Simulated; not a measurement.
# Be8, r2SCAN: a self-consistent calculation at fixed positions

Program: an electronic-structure code (development build), plane waves with its own PAW datasets. The cell is a known structure type with other elements put in, then strained and with its atoms displaced. It was generated, and needn't be a real material.

## Input

Lengths are in Å, energies in eV and positions fractional. Keys for the starting density, mixing and convergence are left out.

```yaml
crystal:
  lattice:
    - [3.877523, -0.073453, -0.002347]
    - [-0.073453, 3.933483, -0.028447]
    - [-0.002347, -0.028447, 3.897472]
  atoms:
    - { symbol: Be, position: [0.163438, 0.141189, 0.165026] }
    - { symbol: Be, position: [0.348658, 0.858089, 0.652539] }
    - { symbol: Be, position: [0.632398, 0.348438, 0.832196] }
    - { symbol: Be, position: [0.877935, 0.672479, 0.340225] }
    - { symbol: Be, position: [0.846315, 0.836978, 0.837234] }
    - { symbol: Be, position: [0.654346, 0.155889, 0.341905] }
    - { symbol: Be, position: [0.31401, 0.636562, 0.139215] }
    - { symbol: Be, position: [0.155577, 0.337612, 0.674664] }
kpoints:
  mp_grid: { grid: [5, 5, 5], shift: [0.5, 0.5, 0.5] }
magnetization:
  spin_polarized: false
scf:
  occupations: { method: fermi_dirac, width: 0.129 }
  lower_state_search: "off"
hamiltonian:
  pseudopotentials: { kind: paw }
  xc: r2scan
basis:
  ecutwfc: 500
```

## Result

- Free energy: -744.7366 eV per cell, -93.0921 eV per atom (its zero depends on the PAW datasets)
- Energy extrapolated to zero smearing: -744.7025 eV per cell
- Valence electrons: 16
- k-points at the start of the run: 63
- Spin: not polarised

Electrons near each atom are the smooth valence density's integral over a sphere (radii in Å: Be 1.31). The spheres may overlap, only waves up to 11 Å⁻¹ are summed, and the values aren't ionic charges.

| Atom | Electrons |
|---|---|
| Be 1 | 2.65 |
| Be 2 | 2.61 |
| Be 3 | 2.59 |
| Be 4 | 2.58 |
| Be 5 | 2.58 |
| Be 6 | 2.53 |
| Be 7 | 2.62 |
| Be 8 | 2.60 |

Long-wave Fourier components of the smooth valence density, as its integral over the cell times exp(-iG·r), in electrons:

| h k l | d, Å | Re | Im |
|---|---|---|---|
| 0 1 0 | 3.931 | 0.13 | 0.00 |
| 0 0 1 | 3.897 | 0.06 | 0.13 |
| 1 0 0 | 3.876 | 0.16 | -0.38 |
| 1 -1 0 | 2.813 | 0.04 | -0.26 |
| 0 1 -1 | 2.788 | -0.22 | 0.10 |
| 1 0 -1 | 2.750 | 0.07 | 0.10 |
| 0 1 1 | 2.748 | -0.12 | -0.05 |
| 1 0 1 | 2.746 | -0.07 | -0.35 |
| 1 1 0 | 2.709 | -0.06 | 0.38 |
| 1 -1 1 | 2.291 | 0.40 | 0.15 |
| 1 -1 -1 | 2.271 | 0.44 | -0.06 |
| 1 1 -1 | 2.236 | 0.24 | 0.04 |
| 1 1 1 | 2.213 | 0.42 | 0.02 |
| 0 2 0 | 1.966 | -0.15 | 0.02 |

This state isn't known to be the ground state.
